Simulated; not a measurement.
# Sr2Ge2O6, r2SCAN: a self-consistent calculation at fixed positions

Program: an electronic-structure code (development build), plane waves with its own PAW datasets. The cell is strained, with displaced atoms. It was generated, and needn't be a real material.

## Input

Lengths are in Å, energies in eV and positions fractional. Keys for the starting density, mixing and convergence are left out.

```yaml
crystal:
  lattice:
    - [7.329139, 0.097365, 0.08407]
    - [0.048682, 3.7174, 0.020365]
    - [0.042035, 0.020365, 3.659886]
  atoms:
    - { symbol: Sr, position: [0.000899, 0.96902, 0.985459] }
    - { symbol: Sr, position: [0.510954, 0.008505, 0.959014] }
    - { symbol: Ge, position: [0.264019, 0.480308, 0.560887] }
    - { symbol: Ge, position: [0.763693, 0.56914, 0.485644] }
    - { symbol: O, position: [0.001683, 0.513235, 0.570485] }
    - { symbol: O, position: [0.493056, 0.554422, 0.581368] }
    - { symbol: O, position: [0.252841, 0.038088, 0.572679] }
    - { symbol: O, position: [0.739288, 0.983169, 0.457907] }
    - { symbol: O, position: [0.24196, 0.528268, 0.949632] }
    - { symbol: O, position: [0.746439, 0.508438, 0.029138] }
kpoints:
  mp_grid: { grid: [3, 5, 5], shift: [0.0, 0.5, 0.5] }
magnetization:
  spin_polarized: false
scf:
  occupations: { method: fermi_dirac, width: 0.0341 }
  lower_state_search: "off"
hamiltonian:
  pseudopotentials: { kind: paw }
  xc: r2scan
basis:
  ecutwfc: 500
```

## Result

- Free energy: -19128.1781 eV per cell, -1912.8178 eV per atom (its zero depends on the PAW datasets)
- Energy extrapolated to zero smearing: -19128.1781 eV per cell
- Valence electrons: 84
- k-points at the start of the run: 38
- Spin: not polarised

Electrons near each atom are the smooth valence density's integral over a sphere (radii in Å: Sr 1.40, Ge 1.40, O 0.95). The spheres may overlap, only waves up to 11 Å⁻¹ are summed, and the values aren't ionic charges.

| Atom | Electrons |
|---|---|
| Sr 1 | 8.32 |
| Sr 2 | 8.37 |
| Ge 3 | 16.94 |
| Ge 4 | 15.90 |
| O 5 | 5.93 |
| O 6 | 5.98 |
| O 7 | 6.00 |
| O 8 | 6.09 |
| O 9 | 6.25 |
| O 10 | 5.96 |

Long-wave Fourier components of the smooth valence density, as the integral over the cell of the density times exp(-iG·r), in electrons:

| h k l | d, Å | Re | Im |
|---|---|---|---|
| 1 0 0 | 7.326 | -0.35 | 0.18 |
| 0 1 0 | 3.716 | -18.3 | 6.58 |
| 2 0 0 | 3.663 | -19.1 | 1.87 |
| 0 0 1 | 3.659 | -17.3 | 11.2 |
| 1 1 0 | 3.350 | -7.27 | 2.09 |
| 1 0 1 | 3.304 | 11.0 | -1.73 |
| 1 -1 0 | 3.280 | 5.59 | 0.95 |
| 1 0 -1 | 3.244 | -9.91 | 1.08 |
| 2 1 0 | 2.644 | 15.8 | -4.29 |
| 0 1 1 | 2.621 | 15.4 | -7.02 |
| 2 0 1 | 2.619 | 16.0 | -2.54 |
| 0 1 -1 | 2.594 | 14.6 | 2.43 |
| 2 -1 0 | 2.575 | 16.3 | -2.80 |
| 2 0 -1 | 2.560 | 16.8 | -5.22 |

This state isn't known to be the ground state.
